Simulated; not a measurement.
# Rb2Cu6S4, r2SCAN: a self-consistent calculation at fixed positions

Program: an electronic-structure code (development build), plane waves with its own PAW datasets. The cell is a slab in vacuum. It was generated, and needn't be a real material.

## Input

Lengths are in Å, energies in eV and positions fractional. Keys for the starting density, mixing and convergence are left out.

```yaml
crystal:
  lattice:
    - [7.743771, 0.0, 0.0]
    - [1.029282, -3.777043, 0.0]
    - [0.0, 0.0, 17.315777]
  atoms:
    - { symbol: Rb, position: [0.294924, 0.811246, 0.055212] }
    - { symbol: Rb, position: [0.834462, 0.106199, 0.07448] }
    - { symbol: Cu, position: [0.43339, 0.268828, 0.225886] }
    - { symbol: Cu, position: [0.166871, 0.383423, 0.349566] }
    - { symbol: Cu, position: [0.708377, 0.098048, 0.305589] }
    - { symbol: Cu, position: [0.874961, 0.48623, 0.25275] }
    - { symbol: Cu, position: [0.44573, 0.801791, 0.331339] }
    - { symbol: Cu, position: [0.114964, 0.927842, 0.228445] }
    - { symbol: S, position: [0.11506, 0.425416, 0.180314] }
    - { symbol: S, position: [0.417468, 0.307563, 0.402625] }
    - { symbol: S, position: [0.569548, 0.732099, 0.208511] }
    - { symbol: S, position: [0.988601, 0.965617, 0.363762] }
kpoints:
  mp_grid: { grid: [3, 5, 1], shift: [0.5, 0.5, 0.0] }
magnetization:
  spin_polarized: false
scf:
  occupations: { method: fermi_dirac }
  lower_state_search: "off"
hamiltonian:
  pseudopotentials: { kind: paw }
  xc: r2scan
basis:
  ecutwfc: 500
```

## Result

- Free energy: -49969.3307 eV per cell, -4164.1109 eV per atom (its zero depends on the PAW datasets)
- Energy extrapolated to zero smearing: -49969.2676 eV per cell
- Valence electrons: 156
- k-points at the start of the run: 8
- Spin: not polarised

Electrons near each atom are the smooth valence density's integral over a sphere (radii in Å: Rb 1.40, Cu 1.40, S 1.32). The spheres may overlap, only waves up to 11 Å⁻¹ are summed, and the values aren't ionic charges.

| Atom | Electrons |
|---|---|
| Rb 1 | 7.50 |
| Rb 2 | 7.45 |
| Cu 3 | 18.83 |
| Cu 4 | 18.76 |
| Cu 5 | 18.52 |
| Cu 6 | 18.69 |
| Cu 7 | 18.71 |
| Cu 8 | 18.97 |
| S 9 | 5.74 |
| S 10 | 5.42 |
| S 11 | 5.56 |
| S 12 | 5.30 |

Long-wave Fourier components of the smooth valence density, as its integral over the cell times exp(-iG·r), in electrons:

| h k l | d, Å | Re | Im |
|---|---|---|---|
| 0 0 1 | 17.316 | -10.6 | -131 |
| 0 0 2 | 8.658 | -79.1 | 27.0 |
| 1 0 0 | 7.471 | -1.26 | -15.0 |
| 1 0 1 | 6.860 | -3.64 | 3.84 |
| 1 0 -1 | 6.860 | 15.4 | 2.43 |
| 0 0 3 | 5.772 | 37.1 | 37.8 |
| 1 0 2 | 5.656 | 3.29 | -10.1 |
| 1 0 -2 | 5.656 | -4.27 | 6.65 |
| 1 0 3 | 4.568 | -17.5 | 3.69 |
| 1 0 -3 | 4.568 | 2.84 | -0.46 |
| 0 0 4 | 4.329 | 19.7 | -26.3 |
| 1 1 0 | 3.797 | -1.64 | 3.45 |
| 0 1 0 | 3.777 | 7.59 | -14.0 |
| 1 0 4 | 3.746 | 18.5 | 18.6 |

This state isn't known to be the ground state.
